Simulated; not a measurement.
# FNa2, PBE: a self-consistent calculation at fixed positions

Program: an electronic-structure code (development build), plane waves with its own PAW datasets. The cell is a known structure type with other elements put in, at an estimated volume. It was generated, and needn't be a real material.

## Input

Lengths are in Å, energies in eV and positions fractional. Keys for the starting density, mixing and convergence are left out.

```yaml
crystal:
  lattice:
    - [0.0, 3.121516, 3.121516]
    - [3.121516, 0.0, 3.121516]
    - [3.121516, 3.121516, 0.0]
  atoms:
    - { symbol: F, position: [0.0, 0.0, 0.0] }
    - { symbol: Na, position: [0.25, 0.25, 0.25] }
    - { symbol: Na, position: [0.75, 0.75, 0.75] }
kpoints:
  mp_grid: { grid: [5, 5, 5], shift: [0.0, 0.0, 0.0] }
magnetization:
  spin_polarized: false
scf:
  occupations: { method: fermi_dirac }
  lower_state_search: "off"
hamiltonian:
  pseudopotentials: { kind: paw }
  xc: pbe
basis:
  ecutwfc: 420
```

## Result

- Free energy: -3782.7342 eV per cell, -1260.9114 eV per atom (its zero depends on the PAW datasets)
- Energy extrapolated to zero smearing: -3782.7286 eV per cell
- Valence electrons: 25
- k-points at the start of the run: 10
- Spin: not polarised

Electrons near each atom are the smooth valence density's integral over a sphere (radii in Å: F 0.96, Na 1.40). The spheres may overlap, only waves up to 11 Å⁻¹ are summed, and the values aren't ionic charges.

| Atom | Electrons |
|---|---|
| F 1 | 6.63 |
| Na 2 | 8.23 |
| Na 3 | 8.23 |

Long-wave Fourier components of the smooth valence density, as its integral over the cell times exp(-iG·r), in electrons:

| h k l | d, Å | Re | Im |
|---|---|---|---|
| 0 0 1 | 3.604 | 6.00 | 0.00 |
| 0 1 0 | 3.604 | 6.00 | 0.00 |
| 1 0 0 | 3.604 | 6.00 | 0.00 |
| 1 1 1 | 3.604 | 6.00 | 0.00 |
| 0 1 1 | 3.122 | -7.80 | 0.00 |
| 1 0 1 | 3.122 | -7.80 | 0.00 |
| 1 1 0 | 3.122 | -7.80 | 0.00 |
| 0 1 -1 | 2.207 | 15.8 | 0.00 |
| 1 0 -1 | 2.207 | 15.8 | 0.00 |
| 1 1 2 | 2.207 | 15.8 | 0.00 |
| 1 2 1 | 2.207 | 15.8 | 0.00 |
| 1 -1 0 | 2.207 | 15.8 | 0.00 |
| 2 1 1 | 2.207 | 15.8 | 0.00 |
| 0 1 2 | 1.882 | 3.65 | 0.00 |

This state isn't known to be the ground state.
